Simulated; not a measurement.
# Na2O8V2Ca2, a composed functional: a self-consistent calculation at fixed positions

Program: an electronic-structure code (development build), plane waves with its own PAW datasets. The cell is strained, with displaced atoms. It was generated, and needn't be a real material.

## Input

Lengths are in Å, energies in eV and positions fractional. Keys for the starting density, mixing and convergence are left out.

```yaml
crystal:
  lattice:
    - [2.9119182, 4.64054331, 0.02324159]
    - [2.9326729, -4.65368459, 0.00122854]
    - [-0.02974832, -0.01694446, -7.18562042]
  atoms:
    - { symbol: Na, position: [0.50434235, 0.49739106, 0.00169157] }
    - { symbol: Na, position: [0.50737012, 0.50116313, 0.50085646] }
    - { symbol: O, position: [0.24816511, 0.75061449, 0.43594501] }
    - { symbol: O, position: [0.75209409, 0.25064214, 0.93044129] }
    - { symbol: O, position: [0.74809175, 0.25236226, 0.56232285] }
    - { symbol: O, position: [0.25069703, 0.74213653, 0.05704548] }
    - { symbol: O, position: [0.71816407, 0.82138833, 0.74699106] }
    - { symbol: O, position: [0.29064237, 0.17258741, 0.25578694] }
    - { symbol: O, position: [0.82020178, 0.70475681, 0.25743313] }
    - { symbol: O, position: [0.18658202, 0.29228898, 0.75060912] }
    - { symbol: V, position: [0.84453653, 0.15012816, 0.74791733] }
    - { symbol: V, position: [0.15236601, 0.84949669, 0.24533601] }
    - { symbol: Ca, position: [0.17201546, 0.83870016, 0.75237256] }
    - { symbol: Ca, position: [0.83385502, 0.17124775, 0.25040186] }
kpoints:
  mp_grid: { grid: [4, 4, 3], shift: [0.5, 0.5, 0.0] }
magnetization:
  spin_polarized: false
scf:
  occupations: { method: fermi_dirac }
  lower_state_search: "off"
hamiltonian:
  pseudopotentials: { kind: paw }
  xc: { exchange: r2scan, correlation: pbesol }
basis:
  ecutwfc: 500
```

## Result

- Free energy: -17048.3014 eV per cell, -1217.7358 eV per atom (its zero depends on the PAW datasets)
- Energy extrapolated to zero smearing: -17048.3014 eV per cell
- Valence electrons: 112
- k-points at the start of the run: 24
- Spin: not polarised

Electrons near each atom are the smooth valence density's integral over a sphere (radii in Å: Na 1.40, O 0.95, V 1.40, Ca 1.40). The spheres may overlap, only waves up to 11 Å⁻¹ are summed, and the values aren't ionic charges.

| Atom | Electrons |
|---|---|
| Na 1 | 8.36 |
| Na 2 | 8.38 |
| O 3 | 5.82 |
| O 4 | 5.88 |
| O 5 | 5.86 |
| O 6 | 5.82 |
| O 7 | 5.84 |
| O 8 | 5.87 |
| O 9 | 5.83 |
| O 10 | 5.79 |
| V 11 | 16.19 |
| V 12 | 16.12 |
| Ca 13 | 8.38 |
| Ca 14 | 8.33 |

Long-wave Fourier components of the smooth valence density, as its integral over the cell times exp(-iG·r), in electrons:

| h k l | d, Å | Re | Im |
|---|---|---|---|
| 0 0 1 | 7.185 | -0.31 | 0.38 |
| 0 1 0 | 4.958 | 5.89 | -0.20 |
| 1 0 0 | 4.938 | 5.73 | 0.48 |
| 1 -1 0 | 4.647 | -4.09 | -1.32 |
| 0 1 -1 | 4.089 | -13.0 | -0.13 |
| 1 0 -1 | 4.088 | 13.0 | -0.69 |
| 0 1 1 | 4.072 | 12.7 | 0.68 |
| 1 0 1 | 4.051 | -12.7 | -1.19 |
| 1 -1 -1 | 3.911 | 19.2 | 0.06 |
| 1 -1 1 | 3.894 | -20.1 | 0.42 |
| 0 0 2 | 3.593 | -22.5 | 0.55 |
| 1 1 0 | 2.922 | 40.6 | -0.47 |
| 1 0 -2 | 2.918 | -29.4 | -0.10 |
| 0 1 -2 | 2.915 | -30.1 | 0.43 |

This state isn't known to be the ground state.
